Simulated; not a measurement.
# LiMg, a composed functional: a self-consistent calculation at fixed positions

Program: an electronic-structure code (development build), plane waves with its own PAW datasets. The cell is a known structure type with other elements put in, then strained and with its atoms displaced. It was generated, and needn't be a real material.

## Input

Lengths are in Å, energies in eV and positions fractional. Keys for the starting density, mixing and convergence are left out.

```yaml
crystal:
  lattice:
    - [3.042208, 0.010242, 0.025221]
    - [0.010242, 3.095773, -0.000946]
    - [0.025221, -0.000946, 2.899654]
  atoms:
    - { symbol: Li, position: [0.01195, 0.006316, 0.017804] }
    - { symbol: Mg, position: [0.502234, 0.513094, 0.501335] }
kpoints:
  mp_grid: { grid: [6, 6, 6], shift: [0.5, 0.5, 0.0] }
magnetization:
  spin_polarized: false
scf:
  occupations: { method: fermi_dirac, width: 0.0726 }
  lower_state_search: "off"
hamiltonian:
  pseudopotentials: { kind: paw }
  xc: { exchange: r2scan, correlation: pbesol }
basis:
  ecutwfc: 500
```

## Result

- Free energy: -2133.3141 eV per cell, -1066.6571 eV per atom (its zero depends on the PAW datasets)
- Energy extrapolated to zero smearing: -2133.3088 eV per cell
- Valence electrons: 13
- k-points at the start of the run: 108
- Spin: not polarised

Electrons near each atom are the smooth valence density's integral over a sphere (radii in Å: Li 1.40, Mg 1.40). The spheres may overlap, only waves up to 11 Å⁻¹ are summed, and the values aren't ionic charges.

| Atom | Electrons |
|---|---|
| Li 1 | 3.16 |
| Mg 2 | 9.16 |

Long-wave Fourier components of the smooth valence density, as its integral over the cell times exp(-iG·r), in electrons:

| h k l | d, Å | Re | Im |
|---|---|---|---|
| 0 1 0 | 3.096 | -5.25 | 0.52 |
| 1 0 0 | 3.042 | -5.24 | -0.04 |
| 0 0 1 | 2.899 | -5.15 | -0.14 |
| 1 1 0 | 2.177 | 7.51 | -0.75 |
| 1 -1 0 | 2.163 | 7.51 | 0.36 |
| 0 1 -1 | 2.117 | 7.43 | -0.33 |
| 1 0 1 | 2.117 | 7.42 | -0.41 |
| 0 1 1 | 2.115 | 7.41 | -0.77 |
| 1 0 -1 | 2.081 | 7.39 | 0.02 |
| 1 1 1 | 1.751 | -3.90 | 0.24 |
| 1 -1 1 | 1.744 | -3.89 | -0.51 |
| 1 1 -1 | 1.731 | -3.84 | 0.46 |
| 1 -1 -1 | 1.723 | -3.83 | -0.29 |
| 0 2 0 | 1.548 | 5.97 | -0.88 |

This state isn't known to be the ground state.
